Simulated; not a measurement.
# S6B2Tl2, r2SCAN: a self-consistent calculation at fixed positions

Program: an electronic-structure code (development build), plane waves with its own PAW datasets. The cell is a known structure type with other elements put in, at an estimated volume. It was generated, and needn't be a real material.

## Input

Lengths are in Å, energies in eV and positions fractional. Keys for the starting density, mixing and convergence are left out.

```yaml
crystal:
  lattice:
    - [-2.694886, 0.0, 6.087101]
    - [5.838095, 0.0, 0.0]
    - [1.571605, 5.732339, 3.043551]
  atoms:
    - { symbol: S, position: [0.07831, 0.09689, 0.86722] }
    - { symbol: S, position: [0.94553, 0.46411, 0.13278] }
    - { symbol: B, position: [0.7241, 0.8051, 0.0478] }
    - { symbol: B, position: [0.7719, 0.3529, 0.9522] }
    - { symbol: S, position: [0.51661, 0.96001, 0.10538] }
    - { symbol: S, position: [0.62199, 0.56539, 0.89462] }
    - { symbol: S, position: [0.69343, 0.57983, 0.33474] }
    - { symbol: S, position: [0.02817, 0.41457, 0.66526] }
    - { symbol: Tl, position: [0.11348, 0.0855, 0.35108] }
    - { symbol: Tl, position: [0.46456, 0.93658, 0.64892] }
kpoints:
  mp_grid: { grid: [4, 4, 3], shift: [0.5, 0.0, 0.5] }
magnetization:
  spin_polarized: false
scf:
  occupations: { method: cold, width: 0.189 }
  lower_state_search: "off"
hamiltonian:
  pseudopotentials: { kind: paw }
  xc: r2scan
basis:
  ecutwfc: 500
```

## Result

- Free energy: -28669.2636 eV per cell, -2866.9264 eV per atom (its zero depends on the PAW datasets)
- Energy extrapolated to zero smearing: -28669.2636 eV per cell
- Valence electrons: 68
- k-points at the start of the run: 24
- Spin: not polarised

Electrons near each atom are the smooth valence density's integral over a sphere (radii in Å: S 1.32, B 1.15, Tl 1.40). The spheres may overlap, only waves up to 11 Å⁻¹ are summed, and the values aren't ionic charges.

| Atom | Electrons |
|---|---|
| S 1 | 5.37 |
| S 2 | 5.37 |
| B 3 | 3.15 |
| B 4 | 3.15 |
| S 5 | 5.55 |
| S 6 | 5.55 |
| S 7 | 5.37 |
| S 8 | 5.37 |
| Tl 9 | 11.16 |
| Tl 10 | 11.16 |

Long-wave Fourier components of the smooth valence density, as the integral over the cell of the density times exp(-iG·r), in electrons:

| h k l | d, Å | Re | Im |
|---|---|---|---|
| 0 0 1 | 5.732 | 1.01 | 0.00 |
| 1 0 0 | 5.376 | 0.99 | 2.00 |
| 1 0 1 | 5.376 | 0.99 | 2.00 |
| 0 1 0 | 4.839 | 9.12 | -1.65 |
| 0 1 1 | 4.839 | -9.12 | 1.65 |
| 1 -1 1 | 3.846 | -4.95 | -9.70 |
| 1 -1 -1 | 3.846 | 4.95 | 9.70 |
| 1 0 -1 | 3.237 | -1.30 | 13.6 |
| 1 0 2 | 3.237 | -1.30 | 13.6 |
| 2 -1 0 | 3.149 | 12.1 | -1.60 |
| 2 -1 1 | 3.149 | -12.1 | 1.60 |
| 0 1 2 | 3.107 | 3.92 | -0.35 |
| 0 1 -1 | 3.107 | -3.92 | 0.35 |
| 2 0 1 | 3.044 | -7.32 | 6.73 |

This state isn't known to be the ground state.
